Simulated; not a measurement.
# NdPd4, a composed functional: a self-consistent calculation at fixed positions

Program: an electronic-structure code (development build), plane waves with its own PAW datasets. The system is an isolated atom, molecule or cluster in a periodic box.

## Input

Lengths are in Å, energies in eV and positions fractional. Keys for the starting density, mixing and convergence are left out.

```yaml
crystal:
  lattice:
    - [14.045226, 0.0, 0.0]
    - [0.0, 13.510245, 0.0]
    - [0.0, 0.0, 9.814771]
  atoms:
    - { symbol: Nd, position: [0.493245903, 0.505391056, 0.564296427], spin: 3 }
    - { symbol: Pd, position: [0.399707512, 0.687343441, 0.430378538], spin: 1 }
    - { symbol: Pd, position: [0.300747514, 0.418967328, 0.491509968], spin: 1 }
    - { symbol: Pd, position: [0.699252486, 0.574606207, 0.505545756], spin: 1 }
    - { symbol: Pd, position: [0.596769793, 0.312656559, 0.569621462], spin: 1 }
kpoints:
  mp_grid: { grid: [1, 1, 1], shift: [0.0, 0.0, 0.0] }
magnetization:
  spin_polarized: true
scf:
  occupations: { method: fermi_dirac }
hamiltonian:
  pseudopotentials: { kind: paw }
  xc: { exchange: { rpw86: 0.25, b88: 0.75 }, correlation: lyp }
basis:
  ecutwfc: 420
```

## Result

- Free energy: -35330.5319 eV per cell, -7066.1064 eV per atom (its zero depends on the PAW datasets)
- Energy extrapolated to zero smearing: -35330.4249 eV per cell
- Valence electrons: 86
- k-points at the start of the run: 1
- Spin: collinear
- Total spin moment of the cell: about 3.5 μB

Electrons near each atom are the smooth valence density's integral over a sphere (radii in Å: Nd 1.40, Pd 1.40). The spheres may overlap, only waves up to 11 Å⁻¹ are summed, and the values aren't ionic charges. The spin moments are the program's own, from other spheres that don't overlap.

| Atom | Electrons | Spin moment, μB |
|---|---|---|
| Nd 1 | 11.45 | 3.37 |
| Pd 2 | 16.96 | -0.03 |
| Pd 3 | 16.96 | -0.03 |
| Pd 4 | 16.96 | -0.03 |
| Pd 5 | 16.97 | -0.03 |

Long-wave Fourier components of the smooth valence density, as its integral over the cell times exp(-iG·r), in electrons:

| h k l | d, Å | Re | Im |
|---|---|---|---|
| 1 0 0 | 14.045 | -53.0 | -0.87 |
| 0 1 0 | 13.510 | -57.8 | -0.21 |
| 0 0 1 | 9.815 | -77.4 | 4.57 |
| 1 1 0 | 9.737 | 36.1 | 0.33 |
| 1 -1 0 | 9.737 | 29.8 | 0.33 |
| 1 0 1 | 8.045 | 37.2 | -3.89 |
| 1 0 -1 | 8.045 | 56.3 | 5.41 |
| 0 1 1 | 7.941 | 65.0 | -4.21 |
| 0 1 -1 | 7.941 | 40.4 | 4.59 |
| 2 0 0 | 7.023 | -4.22 | 1.20 |
| 1 1 1 | 6.912 | -36.6 | 4.21 |
| 1 1 -1 | 6.912 | -24.7 | -4.69 |
| 1 -1 1 | 6.912 | -13.6 | 4.09 |
| 1 -1 -1 | 6.912 | -42.2 | -4.63 |

This state isn't known to be the ground state.
